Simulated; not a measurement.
# CuF3K, PBE +U: a self-consistent calculation at fixed positions

Program: an electronic-structure code (development build), plane waves with its own PAW datasets. The cell is a known structure type with other elements put in, at an estimated volume. It was generated, and needn't be a real material.

## Input

Lengths are in Å, energies in eV and positions fractional. Keys for the starting density, mixing and convergence are left out.

```yaml
crystal:
  lattice:
    - [4.20947036, 0.0, 0.0]
    - [0.0, 4.20947036, 0.0]
    - [0.0, 0.0, 4.20947036]
  atoms:
    - { symbol: Cu, position: [0.0, 0.0, 0.0], spin: 1.0 }
    - { symbol: F, position: [0.5, 0.0, 0.0] }
    - { symbol: F, position: [0.0, 0.5, 0.0] }
    - { symbol: F, position: [0.0, 0.0, 0.5] }
    - { symbol: K, position: [0.5, 0.5, 0.5] }
kpoints:
  mp_grid: { grid: [4, 4, 4], shift: [0.0, 0.0, 0.0] }
magnetization:
  spin_polarized: true
scf:
  occupations: { method: fermi_dirac, width: 0.0673 }
hamiltonian:
  pseudopotentials: { kind: paw }
  xc: pbe
  hubbard:
    sites: [{ species: Cu, l: d, u_eff: 6.91 }]
    projectors: all-electron-ortho-atomic
basis:
  ecutwfc: 420
```

## Result

- Free energy: -10588.8686 eV per cell, -2117.7737 eV per atom (its zero depends on the PAW datasets)
- Energy extrapolated to zero smearing: -10588.8686 eV per cell
- Valence electrons: 49
- k-points at the start of the run: 36 (the crystal's symmetry wasn't imposed)
- Spin: collinear
- Total spin moment of the cell: about 1.0 μB

Electrons near each atom are the smooth valence density's integral over a sphere (radii in Å: Cu 1.40, F 0.96, K 1.40). The spheres may overlap, only waves up to 11 Å⁻¹ are summed, and the values aren't ionic charges. The spin moments are the program's own, from other spheres that don't overlap.

| Atom | Electrons | Spin moment, μB |
|---|---|---|
| Cu 1 | 18.25 | 0.87 |
| F 2 | 6.69 | 0.02 |
| F 3 | 6.68 | 0.07 |
| F 4 | 6.69 | 0.02 |
| K 5 | 7.83 | 0.00 |

Eigenvalues of the Hubbard occupation matrices (spin up; spin down):

- Cu 1 3d: 0.99 0.99 1.00 1.00 1.00; 0.14 0.99 1.00 1.00 1.00

Long-wave Fourier components of the smooth valence density, as the integral over the cell of the density times exp(-iG·r), in electrons:

| h k l | d, Å | Re | Im |
|---|---|---|---|
| 0 0 1 | 4.210 | 15.9 | 0.00 |
| 0 1 0 | 4.210 | 16.0 | 0.00 |
| 1 0 0 | 4.210 | 15.9 | 0.00 |
| 0 1 1 | 2.977 | 13.8 | 0.00 |
| 0 1 -1 | 2.977 | 13.8 | 0.00 |
| 1 0 1 | 2.977 | 13.7 | 0.00 |
| 1 0 -1 | 2.977 | 13.7 | 0.00 |
| 1 1 0 | 2.977 | 13.8 | 0.00 |
| 1 -1 0 | 2.977 | 13.8 | 0.00 |
| 1 1 1 | 2.430 | -5.49 | 0.00 |
| 1 1 -1 | 2.430 | -5.49 | 0.00 |
| 1 -1 1 | 2.430 | -5.49 | 0.00 |
| 1 -1 -1 | 2.430 | -5.49 | 0.00 |
| 0 0 2 | 2.105 | 27.5 | 0.00 |

This state isn't known to be the ground state.
